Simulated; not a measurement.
# In4Sn4Sr4, r2SCAN: a self-consistent calculation at fixed positions

Program: an electronic-structure code (development build), plane waves with its own PAW datasets. The cell is a known structure type with other elements put in, at an estimated volume. It was generated, and needn't be a real material.

## Input

Lengths are in Å, energies in eV and positions fractional. Keys for the starting density, mixing and convergence are left out.

```yaml
crystal:
  lattice:
    - [8.482866, 0.0, 0.0]
    - [0.0, 5.102164, 0.0]
    - [0.0, 0.0, 9.07397]
  atoms:
    - { symbol: In, position: [0.644, 0.25, 0.066] }
    - { symbol: In, position: [0.856, 0.75, 0.566] }
    - { symbol: In, position: [0.144, 0.25, 0.434] }
    - { symbol: In, position: [0.356, 0.75, 0.934] }
    - { symbol: Sn, position: [0.278, 0.25, 0.108] }
    - { symbol: Sn, position: [0.222, 0.75, 0.608] }
    - { symbol: Sn, position: [0.778, 0.25, 0.392] }
    - { symbol: Sn, position: [0.722, 0.75, 0.892] }
    - { symbol: Sr, position: [0.511, 0.25, 0.688] }
    - { symbol: Sr, position: [0.989, 0.75, 0.188] }
    - { symbol: Sr, position: [0.011, 0.25, 0.812] }
    - { symbol: Sr, position: [0.489, 0.75, 0.312] }
kpoints:
  mp_grid: { grid: [2, 4, 2], shift: [0.5, 0.5, 0.5] }
magnetization:
  spin_polarized: false
scf:
  occupations: { method: fermi_dirac }
  lower_state_search: "off"
hamiltonian:
  pseudopotentials: { kind: paw }
  xc: r2scan
basis:
  ecutwfc: 500
```

## Result

- Free energy: -60828.6722 eV per cell, -5069.0560 eV per atom (its zero depends on the PAW datasets)
- Energy extrapolated to zero smearing: -60828.6035 eV per cell
- Valence electrons: 148
- k-points at the start of the run: 2
- Spin: not polarised

Electrons near each atom are the smooth valence density's integral over a sphere (radii in Å: In 1.40, Sn 1.40, Sr 1.40). The spheres may overlap, only waves up to 11 Å⁻¹ are summed, and the values aren't ionic charges.

| Atom | Electrons |
|---|---|
| In 1 | 11.42 |
| In 2 | 11.42 |
| In 3 | 11.42 |
| In 4 | 11.42 |
| Sn 5 | 12.24 |
| Sn 6 | 12.24 |
| Sn 7 | 12.24 |
| Sn 8 | 12.24 |
| Sr 9 | 7.97 |
| Sr 10 | 7.97 |
| Sr 11 | 7.97 |
| Sr 12 | 7.97 |

Long-wave Fourier components of the smooth valence density, as its integral over the cell times exp(-iG·r), in electrons:

| h k l | d, Å | Re | Im |
|---|---|---|---|
| 1 0 1 | 6.197 | -20.0 | 0.00 |
| 1 0 -1 | 6.197 | -20.0 | 0.00 |
| 0 0 2 | 4.537 | 17.2 | 0.00 |
| 0 1 1 | 4.447 | -18.6 | 0.00 |
| 0 1 -1 | 4.447 | 18.6 | 0.00 |
| 2 0 0 | 4.241 | -23.3 | 0.00 |
| 1 0 2 | 4.001 | -16.1 | 0.00 |
| 1 0 -2 | 4.001 | 16.1 | 0.00 |
| 1 1 1 | 3.939 | -4.76 | 0.00 |
| 1 1 -1 | 3.939 | -4.76 | 0.00 |
| 1 -1 1 | 3.939 | 4.76 | 0.00 |
| 1 -1 -1 | 3.939 | 4.76 | 0.00 |
| 2 0 1 | 3.842 | -2.73 | 0.00 |
| 2 0 -1 | 3.842 | 2.73 | 0.00 |

This state isn't known to be the ground state.
